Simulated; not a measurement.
# Ga4Gd2, PBE: a self-consistent calculation at fixed positions

Program: an electronic-structure code (development build), plane waves with its own PAW datasets. The cell is a known structure type with other elements put in, then strained and with its atoms displaced. It was generated, and needn't be a real material.

## Input

Lengths are in Å, energies in eV and positions fractional. Keys for the starting density, mixing and convergence are left out.

```yaml
crystal:
  lattice:
    - [-2.218983, 3.678404, 3.629]
    - [4.649621, 0.021815, 0.107001]
    - [2.254803, 3.845535, -3.774202]
  atoms:
    - { symbol: Ga, position: [0.216361, 0.189151, 0.875282] }
    - { symbol: Ga, position: [0.581157, 0.189917, 0.285169] }
    - { symbol: Ga, position: [0.804872, 0.868124, 0.084256] }
    - { symbol: Ga, position: [0.422471, 0.803436, 0.752145] }
    - { symbol: Gd, position: [0.791852, 0.525777, 0.720094] }
    - { symbol: Gd, position: [0.26421, 0.503629, 0.258038] }
kpoints:
  mp_grid: { grid: [4, 5, 4], shift: [0.5, 0.5, 0.0] }
magnetization:
  spin_polarized: false
scf:
  occupations: { method: fermi_dirac }
  lower_state_search: "off"
hamiltonian:
  pseudopotentials: { kind: paw }
  xc: pbe
basis:
  ecutwfc: 420
```

## Result

- Free energy: -33785.4486 eV per cell, -5630.9081 eV per atom (its zero depends on the PAW datasets)
- Energy extrapolated to zero smearing: -33784.6022 eV per cell
- Valence electrons: 88
- k-points at the start of the run: 40
- Spin: not polarised

Electrons near each atom are the smooth valence density's integral over a sphere (radii in Å: Ga 1.40, Gd 1.40). The spheres may overlap, only waves up to 11 Å⁻¹ are summed, and the values aren't ionic charges.

| Atom | Electrons |
|---|---|
| Ga 1 | 12.16 |
| Ga 2 | 12.06 |
| Ga 3 | 12.12 |
| Ga 4 | 12.17 |
| Gd 5 | 15.89 |
| Gd 6 | 15.93 |

Long-wave Fourier components of the smooth valence density, as its integral over the cell times exp(-iG·r), in electrons:

| h k l | d, Å | Re | Im |
|---|---|---|---|
| 0 0 1 | 5.417 | 12.2 | 2.32 |
| 1 0 0 | 5.210 | -11.3 | -0.65 |
| 0 1 0 | 4.035 | -7.48 | 0.52 |
| 0 1 1 | 3.971 | 0.71 | 0.90 |
| 1 -1 0 | 3.933 | 3.74 | 2.81 |
| 1 -1 -1 | 3.869 | 2.32 | 4.95 |
| 1 0 1 | 3.760 | 3.07 | 2.20 |
| 1 0 -1 | 3.750 | 8.54 | -5.35 |
| 0 1 -1 | 2.799 | 17.6 | 2.09 |
| 1 -1 1 | 2.767 | 25.2 | 5.03 |
| 1 1 0 | 2.753 | -11.6 | 3.64 |
| 0 1 2 | 2.736 | 32.9 | 2.61 |
| 1 1 1 | 2.735 | 34.3 | -5.47 |
| 0 0 2 | 2.708 | -30.6 | 2.43 |

This state isn't known to be the ground state.
